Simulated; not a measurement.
# C5N8, r2SCAN: a self-consistent calculation at fixed positions

Program: an electronic-structure code (development build), plane waves with its own PAW datasets. The cell is a crystal's, with a point defect. It was generated, and needn't be a real material.

## Input

Lengths are in Å, energies in eV and positions fractional. Keys for the starting density, mixing and convergence are left out.

```yaml
crystal:
  lattice:
    - [-0.000277, 3.333176, 3.322494]
    - [3.309113, -0.002626, 3.324843]
    - [3.299356, 3.325768, 0.007132]
  atoms:
    - { symbol: C, position: [0.623456, 0.622873, 0.642284] }
    - { symbol: C, position: [0.632898, 0.602945, 0.146984] }
    - { symbol: C, position: [0.624576, 0.127599, 0.626739] }
    - { symbol: "N", position: [0.401612, 0.351627, 0.389982] }
    - { symbol: "N", position: [0.39, 0.871198, 0.85353] }
    - { symbol: "N", position: [0.38888, 0.386521, 0.864866] }
    - { symbol: "N", position: [0.873343, 0.386101, 0.872954] }
    - { symbol: "N", position: [0.834014, 0.37104, 0.395404] }
    - { symbol: "N", position: [0.856994, 0.876025, 0.892748] }
    - { symbol: "N", position: [0.370176, 0.883294, 0.35398] }
    - { symbol: "N", position: [0.851184, 0.881183, 0.394135] }
    - { symbol: C, position: [0.993027, 0.007076, 0.995028] }
    - { symbol: C, position: [0.266202, 0.261932, 0.225418] }
kpoints:
  mp_grid: { grid: [5, 5, 5], shift: [0.0, 0.5, 0.0] }
magnetization:
  spin_polarized: false
scf:
  occupations: { method: fermi_dirac, width: 0.1248 }
  lower_state_search: "off"
hamiltonian:
  pseudopotentials: { kind: paw }
  xc: r2scan
total_charge: 1
basis:
  ecutwfc: 500
```

## Result

- Free energy: -4323.5900 eV per cell, -332.5838 eV per atom (its zero depends on the PAW datasets)
- Energy extrapolated to zero smearing: -4323.4935 eV per cell
- Valence electrons: 59
- k-points at the start of the run: 63
- Spin: not polarised

Electrons near each atom are the smooth valence density's integral over a sphere (radii in Å: C 1.06, N 1.02). The spheres may overlap, only waves up to 11 Å⁻¹ are summed, and the values aren't ionic charges.

| Atom | Electrons |
|---|---|
| C 1 | 4.57 |
| C 2 | 4.53 |
| C 3 | 4.77 |
| N 4 | 5.22 |
| N 5 | 5.33 |
| N 6 | 5.35 |
| N 7 | 5.20 |
| N 8 | 5.42 |
| N 9 | 5.18 |
| N 10 | 5.06 |
| N 11 | 5.13 |
| C 12 | 4.84 |
| C 13 | 4.78 |

Long-wave Fourier components of the smooth valence density, as its integral over the cell times exp(-iG·r), in electrons:

| h k l | d, Å | Re | Im |
|---|---|---|---|
| 0 1 0 | 3.837 | 0.47 | -1.36 |
| 1 0 0 | 3.834 | -5.50 | 5.32 |
| 1 1 1 | 3.833 | 0.03 | -0.03 |
| 0 0 1 | 3.822 | 0.25 | 0.33 |
| 1 0 1 | 3.331 | 1.05 | -2.36 |
| 1 1 0 | 3.320 | 0.64 | -1.74 |
| 0 1 1 | 3.304 | -0.61 | 1.98 |
| 2 1 1 | 2.353 | 4.60 | -0.49 |
| 0 1 -1 | 2.350 | 1.51 | 1.12 |
| 1 -1 0 | 2.349 | 4.27 | -1.01 |
| 1 2 1 | 2.345 | 1.51 | 0.39 |
| 1 1 2 | 2.342 | 1.55 | 3.15 |
| 1 0 -1 | 2.339 | 4.59 | -0.88 |
| 2 0 1 | 2.008 | 2.23 | 3.13 |

This state isn't known to be the ground state.
